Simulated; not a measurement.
# Lu2Sr2Cu2S6, r2SCAN: a self-consistent calculation at fixed positions

Program: an electronic-structure code (development build), plane waves with its own PAW datasets. The cell is strained, with displaced atoms. It was generated, and needn't be a real material.

## Input

Lengths are in Å, energies in eV and positions fractional. Keys for the starting density, mixing and convergence are left out.

```yaml
crystal:
  lattice:
    - [4.01845, -0.178115, 0.055902]
    - [2.304116, -6.579187, -0.08024]
    - [-0.143229, -0.167429, -10.017098]
  atoms:
    - { symbol: Lu, position: [0.981409, 0.012082, 0.025743] }
    - { symbol: Lu, position: [0.960707, 0.023015, 0.495178] }
    - { symbol: Sr, position: [0.76985, 0.514747, 0.745] }
    - { symbol: Sr, position: [0.289125, 0.496393, 0.252237] }
    - { symbol: Cu, position: [0.446815, 0.076006, 0.741211] }
    - { symbol: Cu, position: [0.539728, 0.93807, 0.259373] }
    - { symbol: S, position: [0.374922, 0.27598, 0.958369] }
    - { symbol: S, position: [0.616479, 0.750144, 0.433552] }
    - { symbol: S, position: [0.614172, 0.729326, 0.063609] }
    - { symbol: S, position: [0.343512, 0.267043, 0.552849] }
    - { symbol: S, position: [0.087103, 0.847131, 0.759189] }
    - { symbol: S, position: [0.956045, 0.14858, 0.250887] }
kpoints:
  mp_grid: { grid: [5, 3, 2], shift: [0.5, 0.5, 0.5] }
magnetization:
  spin_polarized: false
scf:
  occupations: { method: fermi_dirac, width: 0.072 }
  lower_state_search: "off"
hamiltonian:
  pseudopotentials: { kind: paw }
  xc: r2scan
basis:
  ecutwfc: 500
```

## Result

- Free energy: -55316.5429 eV per cell, -4609.7119 eV per atom (its zero depends on the PAW datasets)
- Energy extrapolated to zero smearing: -55316.5429 eV per cell
- Valence electrons: 144
- k-points at the start of the run: 15
- Spin: not polarised

Electrons near each atom are the smooth valence density's integral over a sphere (radii in Å: Lu 1.40, Sr 1.40, Cu 1.40, S 1.32). The spheres may overlap, only waves up to 11 Å⁻¹ are summed, and the values aren't ionic charges.

| Atom | Electrons |
|---|---|
| Lu 1 | 22.94 |
| Lu 2 | 22.90 |
| Sr 3 | 7.99 |
| Sr 4 | 7.99 |
| Cu 5 | 18.57 |
| Cu 6 | 18.95 |
| S 7 | 5.41 |
| S 8 | 5.55 |
| S 9 | 5.42 |
| S 10 | 5.52 |
| S 11 | 5.42 |
| S 12 | 5.63 |

Long-wave Fourier components of the smooth valence density, as the integral over the cell of the density times exp(-iG·r), in electrons:

| h k l | d, Å | Re | Im |
|---|---|---|---|
| 0 0 1 | 10.009 | -2.33 | -5.74 |
| 0 1 0 | 6.468 | 64.9 | -5.61 |
| 0 1 1 | 5.522 | 9.84 | -3.28 |
| 0 1 -1 | 5.347 | -14.4 | 6.59 |
| 0 0 2 | 5.005 | -1.93 | -5.45 |
| 0 1 2 | 4.027 | 12.6 | -8.66 |
| 1 1 0 | 3.927 | 3.74 | 1.61 |
| 0 1 -2 | 3.892 | 17.7 | -0.37 |
| 1 0 0 | 3.732 | 3.02 | 4.06 |
| 1 1 -1 | 3.680 | 3.42 | 4.77 |
| 1 1 1 | 3.632 | 2.16 | -6.01 |
| 1 0 -1 | 3.542 | -3.40 | -1.51 |
| 1 0 1 | 3.453 | 6.27 | -2.96 |
| 0 0 3 | 3.337 | 4.08 | -11.2 |

This state isn't known to be the ground state.
